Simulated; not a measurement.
# O6Co2Sr4Cl2, PBE +U: a self-consistent calculation at fixed positions

Program: an electronic-structure code (development build), plane waves with its own PAW datasets. The cell is strained, with displaced atoms. It was generated, and needn't be a real material.

## Input

Lengths are in Å, energies in eV and positions fractional. Keys for the starting density, mixing and convergence are left out.

```yaml
crystal:
  lattice:
    - [3.746238, -0.089108, 0.006545]
    - [-0.089108, 3.71882, 0.021902]
    - [0.023999, 0.080303, 14.22108]
  atoms:
    - { symbol: O, position: [0.216192, 0.290471, 0.077595] }
    - { symbol: O, position: [0.732539, 0.749919, 0.913729] }
    - { symbol: Co, position: [0.218543, 0.252632, 0.216809] }
    - { symbol: Co, position: [0.728218, 0.708515, 0.794624] }
    - { symbol: Sr, position: [0.744449, 0.717761, 0.342621] }
    - { symbol: Sr, position: [0.290673, 0.268169, 0.650353] }
    - { symbol: Sr, position: [0.714294, 0.843543, 0.104998] }
    - { symbol: Sr, position: [0.294939, 0.237791, 0.889242] }
    - { symbol: Cl, position: [0.23435, 0.242837, 0.42104] }
    - { symbol: Cl, position: [0.733281, 0.719402, 0.561938] }
    - { symbol: O, position: [0.234666, 0.802053, 0.228961] }
    - { symbol: O, position: [0.763893, 0.237755, 0.225911] }
    - { symbol: O, position: [0.798911, 0.273375, 0.789773] }
    - { symbol: O, position: [0.250515, 0.692151, 0.772964] }
  symmetry: { detect: false, time_reversal: true }
kpoints:
  mp_grid: { grid: [5, 5, 2], shift: [0.0, 0.0, 0.5] }
magnetization:
  spin_polarized: true
scf:
  occupations: { method: fermi_dirac, width: 0.0237 }
  lower_state_search: "off"
hamiltonian:
  pseudopotentials: { kind: paw }
  xc: pbe
  hubbard:
    projectors: all-electron-ortho-atomic
    sites: [{ species: Co, l: d, u: 1.93, j: 0.62 }]
basis:
  ecutwfc: 420
```

## Result

- Free energy: -30001.6560 eV per cell, -2142.9754 eV per atom (its zero depends on the PAW datasets)
- Energy extrapolated to zero smearing: -30001.6557 eV per cell
- Valence electrons: 124
- k-points at the start of the run: 25
- Spin: collinear
- Total spin moment of the cell: about 0.0 μB

Electrons near each atom are the smooth valence density's integral over a sphere (radii in Å: O 0.95, Co 1.39, Sr 1.40, Cl 1.28). The spheres may overlap, only waves up to 11 Å⁻¹ are summed, and the values aren't ionic charges. The spin moments are the program's own, from other spheres that don't overlap.

| Atom | Electrons | Spin moment, μB |
|---|---|---|
| O 1 | 5.59 | 0.01 |
| O 2 | 5.73 | 0.00 |
| Co 3 | 18.22 | -0.02 |
| Co 4 | 18.71 | -0.01 |
| Sr 5 | 8.25 | 0.00 |
| Sr 6 | 8.17 | 0.00 |
| Sr 7 | 8.21 | 0.00 |
| Sr 8 | 8.33 | 0.00 |
| Cl 9 | 6.33 | 0.01 |
| Cl 10 | 6.32 | 0.00 |
| O 11 | 5.83 | -0.04 |
| O 12 | 5.83 | 0.03 |
| O 13 | 5.85 | -0.02 |
| O 14 | 5.77 | 0.02 |

Long-wave Fourier components of the smooth valence density, as its integral over the cell times exp(-iG·r), in electrons:

| h k l | d, Å | Re | Im |
|---|---|---|---|
| 0 0 1 | 14.220 | 14.3 | -0.77 |
| 0 0 2 | 7.110 | -38.2 | 4.29 |
| 0 0 3 | 4.740 | -25.1 | 3.24 |
| 1 0 0 | 3.743 | -0.94 | 0.27 |
| 0 1 0 | 3.716 | -4.36 | -1.93 |
| 1 0 1 | 3.623 | -18.1 | -4.74 |
| 1 0 -1 | 3.616 | 17.7 | 7.78 |
| 0 1 1 | 3.605 | -16.4 | -8.98 |
| 0 1 -1 | 3.585 | 20.7 | 8.17 |
| 0 0 4 | 3.555 | 5.18 | -6.09 |
| 1 0 2 | 3.317 | -17.0 | 0.07 |
| 0 1 2 | 3.309 | -9.71 | -2.88 |
| 1 0 -2 | 3.307 | 11.6 | 2.95 |
| 0 1 -2 | 3.277 | 17.0 | 5.39 |

This state isn't known to be the ground state.
